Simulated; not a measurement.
# Sr2H2I2, r2SCAN: a self-consistent calculation at fixed positions

Program: an electronic-structure code (development build), plane waves with its own PAW datasets. The cell is a known structure type with other elements put in, then strained and with its atoms displaced. It was generated, and needn't be a real material.

## Input

Lengths are in Å, energies in eV and positions fractional. Keys for the starting density, mixing and convergence are left out.

```yaml
crystal:
  lattice:
    - [4.726931, -0.015493, -0.002428]
    - [-0.015493, 4.727848, -0.001222]
    - [-0.003957, -0.001991, 7.763933]
  atoms:
    - { symbol: Sr, position: [0.044705, 0.483944, 0.194699] }
    - { symbol: Sr, position: [0.487052, 0.987029, 0.812923] }
    - { symbol: H, position: [0.018285, 0.978231, 0.006229] }
    - { symbol: H, position: [0.479071, 0.49649, 0.991142] }
    - { symbol: I, position: [0.992971, 0.498717, 0.693094] }
    - { symbol: I, position: [0.49262, 0.02006, 0.297655] }
kpoints:
  mp_grid: { grid: [4, 4, 3], shift: [0.5, 0.5, 0.0] }
magnetization:
  spin_polarized: false
scf:
  occupations: { method: methfessel_paxton, width: 0.101 }
  lower_state_search: "off"
hamiltonian:
  pseudopotentials: { kind: paw }
  xc: r2scan
basis:
  ecutwfc: 500
```

## Result

- Free energy: -22205.4437 eV per cell, -3700.9073 eV per atom (its zero depends on the PAW datasets)
- Energy extrapolated to zero smearing: -22205.4437 eV per cell
- Valence electrons: 56
- k-points at the start of the run: 24
- Spin: not polarised

Electrons near each atom are the smooth valence density's integral over a sphere (radii in Å: Sr 1.40, H 0.66, I 1.40). The spheres may overlap, only waves up to 11 Å⁻¹ are summed, and the values aren't ionic charges.

| Atom | Electrons |
|---|---|
| Sr 1 | 7.93 |
| Sr 2 | 7.92 |
| H 3 | 0.62 |
| H 4 | 0.62 |
| I 5 | 15.15 |
| I 6 | 15.17 |

Long-wave Fourier components of the smooth valence density, as its integral over the cell times exp(-iG·r), in electrons:

| h k l | d, Å | Re | Im |
|---|---|---|---|
| 0 0 1 | 7.764 | -1.76 | -0.42 |
| 0 1 0 | 4.728 | -0.11 | -1.84 |
| 1 0 0 | 4.727 | -0.23 | -2.76 |
| 1 0 -1 | 4.039 | 1.19 | -13.6 |
| 0 1 -1 | 4.039 | 3.45 | 13.1 |
| 0 1 1 | 4.037 | -1.47 | -11.9 |
| 1 0 1 | 4.036 | -3.27 | 11.5 |
| 0 0 2 | 3.882 | -26.0 | -0.67 |
| 1 -1 0 | 3.354 | -30.2 | -0.49 |
| 1 1 0 | 3.332 | -30.3 | 0.55 |
| 1 -1 -1 | 3.079 | 4.67 | 1.31 |
| 1 -1 1 | 3.078 | 5.27 | 0.98 |
| 1 1 -1 | 3.063 | 2.16 | -0.18 |
| 1 1 1 | 3.061 | 7.72 | 0.37 |

This state isn't known to be the ground state.
